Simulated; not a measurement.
# I6NiK2, PBE0: a self-consistent calculation at fixed positions

Program: an electronic-structure code (development build), plane waves with its own PAW datasets. The cell is a known structure type with other elements put in, then strained and with its atoms displaced. It was generated, and needn't be a real material.

## Input

Lengths are in Å, energies in eV and positions fractional. Keys for the starting density, mixing and convergence are left out.

```yaml
crystal:
  lattice:
    - [-0.092609, 5.203335, 5.314253]
    - [5.444212, -0.034473, 5.256117]
    - [5.453647, 5.154634, -0.043908]
  atoms:
    - { symbol: I, position: [0.79574, 0.201414, 0.202298] }
    - { symbol: I, position: [0.198616, 0.803215, 0.197205] }
    - { symbol: I, position: [0.199646, 0.793263, 0.799675] }
    - { symbol: I, position: [0.7984, 0.203158, 0.790732] }
    - { symbol: I, position: [0.198688, 0.202698, 0.801767] }
    - { symbol: I, position: [0.804129, 0.797454, 0.20338] }
    - { symbol: Ni, position: [0.003161, 0.001161, 0.002638] }
    - { symbol: K, position: [0.250509, 0.247139, 0.247557] }
    - { symbol: K, position: [0.751163, 0.74668, 0.749493] }
kpoints:
  mp_grid: { grid: [2, 2, 2], shift: [0, 0, 0] }
magnetization:
  spin_polarized: false
scf:
  occupations: { method: fermi_dirac }
hamiltonian:
  pseudopotentials: { kind: paw }
  xc: pbe0
basis:
  ecutwfc: 420
```

## Result

The hybrid ran on the mesh above. Its free energy and density were then corrected to a 3×3×3 mesh, by adding the change that a PBE run showed between the two meshes.

- Free energy: -54011.0920 eV per cell, -6001.2324 eV per atom (its zero depends on the PAW datasets)
- Valence electrons: 138
- k-points at the start of the run: 8
- Spin: not polarised

Electrons near each atom are the smooth valence density's integral over a sphere (radii in Å: I 1.40, Ni 1.38, K 1.40). The spheres may overlap, only waves up to 11 Å⁻¹ are summed, and the values aren't ionic charges.

| Atom | Electrons |
|---|---|
| I 1 | 15.38 |
| I 2 | 15.67 |
| I 3 | 15.34 |
| I 4 | 15.45 |
| I 5 | 15.52 |
| I 6 | 15.49 |
| Ni 7 | 20.40 |
| K 8 | 7.79 |
| K 9 | 7.79 |

Long-wave Fourier components of the smooth valence density, as its integral over the cell times exp(-iG·r), in electrons:

| h k l | d, Å | Re | Im |
|---|---|---|---|
| 1 0 0 | 6.228 | 44.3 | -0.21 |
| 0 0 1 | 6.153 | 43.2 | -0.15 |
| 0 1 0 | 6.141 | 42.8 | -0.17 |
| 1 1 1 | 6.089 | 42.7 | -0.52 |
| 0 1 1 | 5.494 | 35.3 | -1.03 |
| 1 1 0 | 5.306 | 35.4 | 0.14 |
| 1 0 1 | 5.196 | 34.8 | -2.21 |
| 1 0 -1 | 3.853 | 11.6 | -1.48 |
| 1 -1 0 | 3.805 | 11.2 | -1.21 |
| 1 2 1 | 3.781 | 10.9 | -0.40 |
| 1 1 2 | 3.746 | 10.7 | -3.17 |
| 2 1 1 | 3.717 | 11.6 | 0.14 |
| 0 1 -1 | 3.708 | 11.0 | 1.62 |
| 1 -1 -1 | 3.318 | 11.6 | -0.04 |

This state isn't known to be the ground state.
